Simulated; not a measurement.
# Ni5Lu, r2SCAN with spin-orbit coupling: a self-consistent calculation at fixed positions

Program: an electronic-structure code (development build), plane waves with its own PAW datasets. The cell is a known structure type with other elements put in, at an estimated volume. It was generated, and needn't be a real material.

## Input

Lengths are in Å, energies in eV and positions fractional. Keys for the starting density, mixing and convergence are left out.

```yaml
crystal:
  lattice:
    - [4.782046, 0.0, 0.0]
    - [-2.391023, 4.141374, 0.0]
    - [0.0, 0.0, 3.879773]
  atoms:
    - { symbol: Ni, position: [0.3333, 0.6667, 0.0] }
    - { symbol: Ni, position: [0.6666, 0.3333, 0.0] }
    - { symbol: Ni, position: [0.5, 0.0, 0.5] }
    - { symbol: Ni, position: [0.5, 0.5, 0.5] }
    - { symbol: Ni, position: [0.0, 0.5, 0.5] }
    - { symbol: Lu, position: [0.0, 0.0, 0.0] }
kpoints:
  mp_grid: { grid: [4, 4, 5], shift: [0.0, 0.0, 0.5] }
magnetization:
  noncollinear: true
  spin_orbit: true
scf:
  occupations: { method: fermi_dirac }
hamiltonian:
  pseudopotentials: { kind: paw_fr }
  xc: r2scan
basis:
  ecutwfc: 500
```

## Result

- Free energy: -43939.5360 eV per cell, -7323.2560 eV per atom (its zero depends on the PAW datasets)
- Energy extrapolated to zero smearing: -43939.4220 eV per cell
- Valence electrons: 115
- k-points at the start of the run: 21
- Spin: spinor wavefunctions, with every site's spin moment under 0.01 μB

Electrons near each atom are the smooth valence density's integral over a sphere (radii in Å: Ni 1.38, Lu 1.40). The spheres may overlap, only waves up to 11 Å⁻¹ are summed, and the values aren't ionic charges.

| Atom | Electrons |
|---|---|
| Ni 1 | 18.00 |
| Ni 2 | 18.00 |
| Ni 3 | 17.98 |
| Ni 4 | 17.98 |
| Ni 5 | 17.98 |
| Lu 6 | 23.01 |

Long-wave Fourier components of the smooth valence density, as its integral over the cell times exp(-iG·r), in electrons:

| h k l | d, Å | Re | Im |
|---|---|---|---|
| 0 1 0 | 4.141 | -10.8 | 0.00 |
| 1 0 0 | 4.141 | -10.8 | 0.00 |
| 1 -1 0 | 4.141 | -10.8 | 0.00 |
| 0 0 1 | 3.880 | 4.48 | 0.00 |
| 0 1 1 | 2.831 | 16.6 | 0.00 |
| 0 1 -1 | 2.831 | 16.6 | 0.00 |
| 1 0 1 | 2.831 | 16.6 | 0.00 |
| 1 0 -1 | 2.831 | 16.6 | 0.00 |
| 1 -1 1 | 2.831 | 16.6 | 0.00 |
| 1 -1 -1 | 2.831 | 16.6 | 0.00 |
| 1 1 0 | 2.391 | 26.6 | 0.01 |
| 1 -2 0 | 2.391 | 26.6 | 0.01 |
| 2 -1 0 | 2.391 | 26.6 | 0.02 |
| 0 2 0 | 2.071 | 34.4 | 0.00 |

A later search on this cell and these settings reached a state 14 meV per atom lower, so the state above isn't the ground state.
